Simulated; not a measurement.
# Se4I4Sn4, a composed functional: a self-consistent calculation at fixed positions

Program: an electronic-structure code (development build), plane waves with its own PAW datasets. The cell is a known structure type with other elements put in, then strained and with its atoms displaced. It was generated, and needn't be a real material.

## Input

Lengths are in Å, energies in eV and positions fractional. Keys for the starting density, mixing and convergence are left out.

```yaml
crystal:
  lattice:
    - [9.131549, 0.11621, -0.156196]
    - [0.055075, 4.437764, 0.014029]
    - [-0.853919, 0.023987, 10.193565]
  atoms:
    - { symbol: Se, position: [0.104685, 0.017062, 0.174914] }
    - { symbol: Se, position: [0.403726, 0.540026, 0.316161] }
    - { symbol: Se, position: [0.890287, 0.96451, 0.815687] }
    - { symbol: Se, position: [0.597705, 0.465409, 0.664599] }
    - { symbol: I, position: [0.291575, 0.465358, 0.918354] }
    - { symbol: I, position: [0.240196, 0.005982, 0.584298] }
    - { symbol: I, position: [0.717655, 0.499503, 0.082153] }
    - { symbol: I, position: [0.779198, 0.007714, 0.425922] }
    - { symbol: Sn, position: [0.348068, 0.118216, 0.13939] }
    - { symbol: Sn, position: [0.132025, 0.663664, 0.354175] }
    - { symbol: Sn, position: [0.638176, 0.862223, 0.880145] }
    - { symbol: Sn, position: [0.872155, 0.344091, 0.637046] }
kpoints:
  mp_grid: { grid: [2, 4, 2], shift: [0.5, 0.5, 0.5] }
magnetization:
  spin_polarized: false
scf:
  occupations: { method: gaussian, width: 0.044 }
  lower_state_search: "off"
hamiltonian:
  pseudopotentials: { kind: paw }
  xc:
    exchange: { pbe: { weight: 1.0, kappa: 0.681, mu: 0.1095 } }
    correlation: lyp
basis:
  ecutwfc: 420
```

## Result

- Free energy: -74942.8073 eV per cell, -6245.2339 eV per atom (its zero depends on the PAW datasets)
- Energy extrapolated to zero smearing: -74942.8042 eV per cell
- Valence electrons: 188
- k-points at the start of the run: 8
- Spin: not polarised

Electrons near each atom are the smooth valence density's integral over a sphere (radii in Å: Se 1.40, I 1.40, Sn 1.40). The spheres may overlap, only waves up to 11 Å⁻¹ are summed, and the values aren't ionic charges.

| Atom | Electrons |
|---|---|
| Se 1 | 15.22 |
| Se 2 | 14.92 |
| Se 3 | 15.06 |
| Se 4 | 14.85 |
| I 5 | 15.08 |
| I 6 | 15.03 |
| I 7 | 15.12 |
| I 8 | 15.08 |
| Sn 9 | 12.31 |
| Sn 10 | 12.28 |
| Sn 11 | 12.20 |
| Sn 12 | 12.25 |

Long-wave Fourier components of the smooth valence density, as its integral over the cell times exp(-iG·r), in electrons:

| h k l | d, Å | Re | Im |
|---|---|---|---|
| 0 0 1 | 10.177 | 0.23 | -1.11 |
| 1 0 0 | 9.084 | -2.69 | -0.45 |
| 1 0 -1 | 7.144 | 21.3 | -0.67 |
| 1 0 1 | 6.462 | -39.2 | -1.73 |
| 0 0 2 | 5.089 | -9.65 | -4.07 |
| 1 0 -2 | 4.643 | -2.30 | 4.80 |
| 2 0 0 | 4.542 | -40.5 | 4.06 |
| 0 1 0 | 4.437 | 3.84 | -0.89 |
| 2 0 -1 | 4.312 | 3.18 | -2.60 |
| 1 0 2 | 4.261 | -5.88 | 4.53 |
| 0 1 1 | 4.077 | 0.24 | 0.91 |
| 0 1 -1 | 4.057 | -10.6 | 0.31 |
| 1 1 0 | 4.027 | 32.1 | -1.58 |
| 2 0 1 | 4.001 | -7.76 | -2.26 |

This state isn't known to be the ground state.
